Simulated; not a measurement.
# Sc2Sn4, a composed functional: a self-consistent calculation at fixed positions

Program: an electronic-structure code (development build), plane waves with its own PAW datasets. The cell is a known structure type with other elements put in, at an estimated volume. It was generated, and needn't be a real material.

## Input

Lengths are in Å, energies in eV and positions fractional. Keys for the starting density, mixing and convergence are left out.

```yaml
crystal:
  lattice:
    - [-4.773349, 2.771291, 0.0]
    - [0.0, 2.771291, 4.937368]
    - [4.773349, 2.771291, 0.0]
  atoms:
    - { symbol: Sc, position: [0.0, 0.0, 0.0] }
    - { symbol: Sc, position: [0.75, 0.5, 0.25] }
    - { symbol: Sn, position: [0.66328, 0.0, 0.33672] }
    - { symbol: Sn, position: [0.33672, 0.0, 0.66328] }
    - { symbol: Sn, position: [0.08672, 0.5, 0.91328] }
    - { symbol: Sn, position: [0.41328, 0.5, 0.58672] }
kpoints:
  mp_grid: { grid: [4, 4, 4], shift: [0.0, 0.5, 0.0] }
magnetization:
  spin_polarized: false
scf:
  occupations: { method: fermi_dirac }
  lower_state_search: "off"
hamiltonian:
  pseudopotentials: { kind: paw }
  xc: { exchange: r2scan, correlation: pbesol }
basis:
  ecutwfc: 500
```

## Result

- Free energy: -28481.1316 eV per cell, -4746.8553 eV per atom (its zero depends on the PAW datasets)
- Energy extrapolated to zero smearing: -28481.0608 eV per cell
- Valence electrons: 78
- k-points at the start of the run: 15
- Spin: not polarised

Electrons near each atom are the smooth valence density's integral over a sphere (radii in Å: Sc 1.40, Sn 1.40). The spheres may overlap, only waves up to 11 Å⁻¹ are summed, and the values aren't ionic charges.

| Atom | Electrons |
|---|---|
| Sc 1 | 9.55 |
| Sc 2 | 9.55 |
| Sn 3 | 12.38 |
| Sn 4 | 12.38 |
| Sn 5 | 12.38 |
| Sn 6 | 12.38 |

Long-wave Fourier components of the smooth valence density, as the integral over the cell of the density times exp(-iG·r), in electrons:

| h k l | d, Å | Re | Im |
|---|---|---|---|
| 0 0 1 | 4.312 | -2.73 | 2.73 |
| 0 1 1 | 4.312 | -2.73 | -2.73 |
| 1 0 0 | 4.312 | -2.73 | -2.73 |
| 1 1 0 | 4.312 | -2.73 | 2.73 |
| 1 1 -1 | 3.432 | -2.85 | 0.00 |
| 1 -1 -1 | 3.432 | -2.85 | 0.00 |
| 0 1 -1 | 2.713 | -2.02 | 2.02 |
| 0 2 1 | 2.713 | -2.02 | 2.02 |
| 1 2 0 | 2.713 | -2.02 | -2.02 |
| 1 -1 0 | 2.713 | -2.02 | 2.02 |
| 1 0 -2 | 2.658 | 20.2 | -20.2 |
| 1 -1 -2 | 2.658 | 20.2 | 20.2 |
| 2 0 -1 | 2.658 | 20.2 | -20.2 |
| 2 1 -1 | 2.658 | 20.2 | 20.2 |

This state isn't known to be the ground state.
